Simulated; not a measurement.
# Au5K, PBE: a self-consistent calculation at fixed positions

Program: an electronic-structure code (development build), plane waves with its own PAW datasets. The cell matches entry 1510565 of the Crystallography Open Database, at 1.024 times its volume per atom.

## Input

Lengths are in Å, energies in eV and positions fractional. Keys for the starting density, mixing and convergence are left out.

```yaml
crystal:
  lattice:
    - [5.70728972, 0.0, 0.0]
    - [-2.85364486, 4.94265601, 0.0]
    - [0.0, 0.0, 4.51806107]
  atoms:
    - { symbol: Au, position: [0.5, 0.0, 0.5] }
    - { symbol: Au, position: [0.5, 0.5, 0.5] }
    - { symbol: Au, position: [0.0, 0.5, 0.5] }
    - { symbol: Au, position: [0.3333, 0.6667, 0.0] }
    - { symbol: Au, position: [0.6666, 0.3333, 0.0] }
    - { symbol: K, position: [0.0, 0.0, 0.0] }
kpoints:
  mp_grid: { grid: [4, 4, 4], shift: [0.0, 0.0, 0.5] }
magnetization:
  spin_polarized: false
scf:
  occupations: { method: fermi_dirac }
  lower_state_search: "off"
hamiltonian:
  pseudopotentials: { kind: paw }
  xc: pbe
basis:
  ecutwfc: 420
```

## Result

- Free energy: -67285.7047 eV per cell, -11214.2841 eV per atom (its zero depends on the PAW datasets)
- Energy extrapolated to zero smearing: -67285.6676 eV per cell
- Valence electrons: 104
- k-points at the start of the run: 14
- Spin: not polarised

Electrons near each atom are the smooth valence density's integral over a sphere (radii in Å: Au 1.40, K 1.40). The spheres may overlap, only waves up to 11 Å⁻¹ are summed, and the values aren't ionic charges.

| Atom | Electrons |
|---|---|
| Au 1 | 17.86 |
| Au 2 | 17.86 |
| Au 3 | 17.86 |
| Au 4 | 17.86 |
| Au 5 | 17.86 |
| K 6 | 7.88 |

Long-wave Fourier components of the smooth valence density, as its integral over the cell times exp(-iG·r), in electrons:

| h k l | d, Å | Re | Im |
|---|---|---|---|
| 1 0 0 | 4.943 | -24.5 | 0.00 |
| 1 -1 0 | 4.943 | -24.5 | 0.00 |
| 0 1 0 | 4.943 | -24.5 | 0.00 |
| 0 0 1 | 4.518 | -8.41 | 0.00 |
| 1 0 1 | 3.335 | 5.49 | 0.00 |
| 1 0 -1 | 3.335 | 5.49 | 0.00 |
| 1 -1 1 | 3.335 | 5.49 | 0.00 |
| 1 -1 -1 | 3.335 | 5.49 | 0.00 |
| 0 1 1 | 3.335 | 5.50 | 0.00 |
| 0 1 -1 | 3.335 | 5.50 | 0.00 |
| 2 -1 0 | 2.854 | 15.9 | 0.01 |
| 1 1 0 | 2.854 | 15.9 | 0.01 |
| 1 -2 0 | 2.854 | 15.9 | 0.01 |
| 2 0 0 | 2.471 | 23.2 | -0.01 |

This state isn't known to be the ground state.
